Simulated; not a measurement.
# Ba4Sc2As4, PBE with spin-orbit coupling: a self-consistent calculation at fixed positions

Program: an electronic-structure code (development build), plane waves with its own PAW datasets. The cell is a known structure type with other elements put in, then strained and with its atoms displaced. It was generated, and needn't be a real material.

## Input

Lengths are in Å, energies in eV and positions fractional. Keys for the starting density, mixing and convergence are left out.

```yaml
crystal:
  lattice:
    - [0.058451, 0.113413, 6.64363]
    - [6.879176, 0.016168, 0.061847]
    - [3.426047, 6.938344, -3.174476]
  atoms:
    - { symbol: Ba, position: [0.354323, 0.825031, 0.728163] }
    - { symbol: Ba, position: [0.705218, 0.174344, 0.323279] }
    - { symbol: Ba, position: [0.118816, 0.544862, 0.294014] }
    - { symbol: Ba, position: [0.847953, 0.457611, 0.708214] }
    - { symbol: Sc, position: [0.254285, 0.082404, 0.974998] }
    - { symbol: Sc, position: [0.741485, 0.964786, 0.059446] }
    - { symbol: As, position: [0.115517, 0.114455, 0.234488] }
    - { symbol: As, position: [0.908656, 0.897193, 0.820881] }
    - { symbol: As, position: [0.41238, 0.331937, 0.813525] }
    - { symbol: As, position: [0.60528, 0.65637, 0.258846] }
kpoints:
  mp_grid: { grid: [3, 3, 3], shift: [0.5, 0.0, 0.0] }
magnetization:
  noncollinear: true
  spin_orbit: true
scf:
  occupations: { method: fermi_dirac }
hamiltonian:
  pseudopotentials: { kind: paw_fr }
  xc: pbe
basis:
  ecutwfc: 420
```

## Result

- Free energy: -47523.0055 eV per cell, -4752.3005 eV per atom (its zero depends on the PAW datasets)
- Energy extrapolated to zero smearing: -47522.8850 eV per cell
- Valence electrons: 122
- k-points at the start of the run: 14
- Spin: spinor wavefunctions, with every site's spin moment under 0.01 μB

Electrons near each atom are the smooth valence density's integral over a sphere (radii in Å: Ba 1.40, Sc 1.40, As 1.40). The spheres may overlap, only waves up to 11 Å⁻¹ are summed, and the values aren't ionic charges.

| Atom | Electrons |
|---|---|
| Ba 1 | 7.38 |
| Ba 2 | 7.42 |
| Ba 3 | 7.39 |
| Ba 4 | 7.40 |
| Sc 5 | 9.83 |
| Sc 6 | 9.68 |
| As 7 | 14.11 |
| As 8 | 14.06 |
| As 9 | 14.32 |
| As 10 | 14.14 |

Long-wave Fourier components of the smooth valence density, as its integral over the cell times exp(-iG·r), in electrons:

| h k l | d, Å | Re | Im |
|---|---|---|---|
| 0 0 1 | 6.984 | 21.8 | -3.65 |
| 0 1 1 | 6.181 | 20.7 | -4.10 |
| 0 1 0 | 6.161 | 16.6 | -3.77 |
| 1 0 0 | 6.077 | 1.68 | 1.85 |
| 1 0 -1 | 5.920 | -5.31 | -0.69 |
| 1 1 0 | 4.820 | -0.26 | -1.65 |
| 1 -1 -1 | 4.736 | 0.82 | -0.31 |
| 1 1 1 | 4.019 | -29.2 | 11.1 |
| 1 -1 0 | 3.959 | 31.7 | -1.17 |
| 1 1 -1 | 3.917 | 19.2 | 5.94 |
| 1 -1 -2 | 3.881 | -26.2 | -13.3 |
| 1 0 1 | 3.874 | 4.73 | -5.24 |
| 0 1 2 | 3.863 | 17.1 | -4.57 |
| 0 1 -1 | 3.848 | 17.0 | -2.40 |

This state isn't known to be the ground state.
